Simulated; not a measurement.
# Rh2PbMn, PBE: a self-consistent calculation at fixed positions

Program: an electronic-structure code (development build), plane waves with its own PAW datasets. The cell is strained, with displaced atoms. It was generated, and needn't be a real material.

## Input

Lengths are in Å, energies in eV and positions fractional. Keys for the starting density, mixing and convergence are left out.

```yaml
crystal:
  lattice:
    - [0.002356, 3.34614, 3.263514]
    - [3.073582, 0.083724, 3.182146]
    - [3.133359, 3.324549, 0.023947]
  atoms:
    - { symbol: Rh, position: [0.271244, 0.222384, 0.297507] }
    - { symbol: Rh, position: [0.684071, 0.72798, 0.779517] }
    - { symbol: Pb, position: [0.553406, 0.477658, 0.492545] }
    - { symbol: Mn, position: [0.991873, 0.016484, 0.014835] }
kpoints:
  mp_grid: { grid: [5, 5, 5], shift: [0.0, 0.5, 0.5] }
magnetization:
  spin_polarized: false
scf:
  occupations: { method: fermi_dirac }
  lower_state_search: "off"
hamiltonian:
  pseudopotentials: { kind: paw }
  xc: pbe
basis:
  ecutwfc: 420
```

## Result

- Free energy: -28609.0948 eV per cell, -7152.2737 eV per atom (its zero depends on the PAW datasets)
- Energy extrapolated to zero smearing: -28608.9287 eV per cell
- Valence electrons: 63
- k-points at the start of the run: 63
- Spin: not polarised

Electrons near each atom are the smooth valence density's integral over a sphere (radii in Å: Rh 1.40, Pb 1.40, Mn 1.40). The spheres may overlap, only waves up to 11 Å⁻¹ are summed, and the values aren't ionic charges.

| Atom | Electrons |
|---|---|
| Rh 1 | 16.28 |
| Rh 2 | 16.36 |
| Pb 3 | 12.34 |
| Mn 4 | 14.37 |

Long-wave Fourier components of the smooth valence density, as its integral over the cell times exp(-iG·r), in electrons:

| h k l | d, Å | Re | Im |
|---|---|---|---|
| 1 1 1 | 3.733 | 10.3 | 0.07 |
| 1 0 0 | 3.731 | -3.64 | 2.62 |
| 0 0 1 | 3.702 | 1.18 | -1.16 |
| 0 1 0 | 3.609 | 3.08 | -2.36 |
| 1 0 1 | 3.292 | -2.88 | -0.58 |
| 1 1 0 | 3.209 | -2.28 | -8.57 |
| 0 1 1 | 3.102 | -3.96 | 1.24 |
| 2 1 1 | 2.336 | 26.9 | -0.68 |
| 1 1 2 | 2.280 | 28.1 | -5.33 |
| 0 1 -1 | 2.261 | 28.2 | 6.53 |
| 1 0 -1 | 2.251 | 27.4 | 5.03 |
| 1 -1 0 | 2.235 | 27.7 | -1.29 |
| 1 2 1 | 2.210 | 27.4 | 1.01 |
| 2 1 2 | 1.995 | -4.48 | 0.78 |

This state isn't known to be the ground state.
